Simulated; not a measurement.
# Pd3Tl, r2SCAN: a self-consistent calculation at fixed positions

Program: an electronic-structure code (development build), plane waves with its own PAW datasets. The cell is a known structure type with other elements put in, at an estimated volume. It was generated, and needn't be a real material.

## Input

Lengths are in Å, energies in eV and positions fractional. Keys for the starting density, mixing and convergence are left out.

```yaml
crystal:
  lattice:
    - [4.201847, 0.0, 0.0]
    - [0.0, 4.201847, 0.0]
    - [0.0, 0.0, 4.201847]
  atoms:
    - { symbol: Pd, position: [0.0, 0.5, 0.5] }
    - { symbol: Pd, position: [0.5, 0.0, 0.5] }
    - { symbol: Pd, position: [0.5, 0.5, 0.0] }
    - { symbol: Tl, position: [0.0, 0.0, 0.0] }
kpoints:
  mp_grid: { grid: [4, 4, 4], shift: [0.0, 0.0, 0.0] }
magnetization:
  spin_polarized: false
scf:
  occupations: { method: tetrahedron }
  lower_state_search: "off"
hamiltonian:
  pseudopotentials: { kind: paw }
  xc: r2scan
basis:
  ecutwfc: 500
```

## Result

- Free energy: -32416.4329 eV per cell, -8104.1082 eV per atom (its zero depends on the PAW datasets)
- Valence electrons: 67
- k-points at the start of the run: 10
- Spin: not polarised

Electrons near each atom are the smooth valence density's integral over a sphere (radii in Å: Pd 1.40, Tl 1.40). The spheres may overlap, only waves up to 11 Å⁻¹ are summed, and the values aren't ionic charges.

| Atom | Electrons |
|---|---|
| Pd 1 | 17.16 |
| Pd 2 | 17.16 |
| Pd 3 | 17.16 |
| Tl 4 | 11.32 |

Long-wave Fourier components of the smooth valence density, as its integral over the cell times exp(-iG·r), in electrons:

| h k l | d, Å | Re | Im |
|---|---|---|---|
| 0 0 1 | 4.202 | -5.17 | 0.00 |
| 0 1 0 | 4.202 | -5.17 | 0.00 |
| 1 0 0 | 4.202 | -5.17 | 0.00 |
| 0 1 1 | 2.971 | -4.76 | 0.00 |
| 0 1 -1 | 2.971 | -4.76 | 0.00 |
| 1 0 1 | 2.971 | -4.76 | 0.00 |
| 1 0 -1 | 2.971 | -4.76 | 0.00 |
| 1 1 0 | 2.971 | -4.76 | 0.00 |
| 1 -1 0 | 2.971 | -4.76 | 0.00 |
| 1 1 1 | 2.426 | 33.9 | 0.00 |
| 1 1 -1 | 2.426 | 33.9 | 0.00 |
| 1 -1 1 | 2.426 | 33.9 | 0.00 |
| 1 -1 -1 | 2.426 | 33.9 | 0.00 |
| 0 0 2 | 2.101 | 28.2 | 0.00 |

This state isn't known to be the ground state.
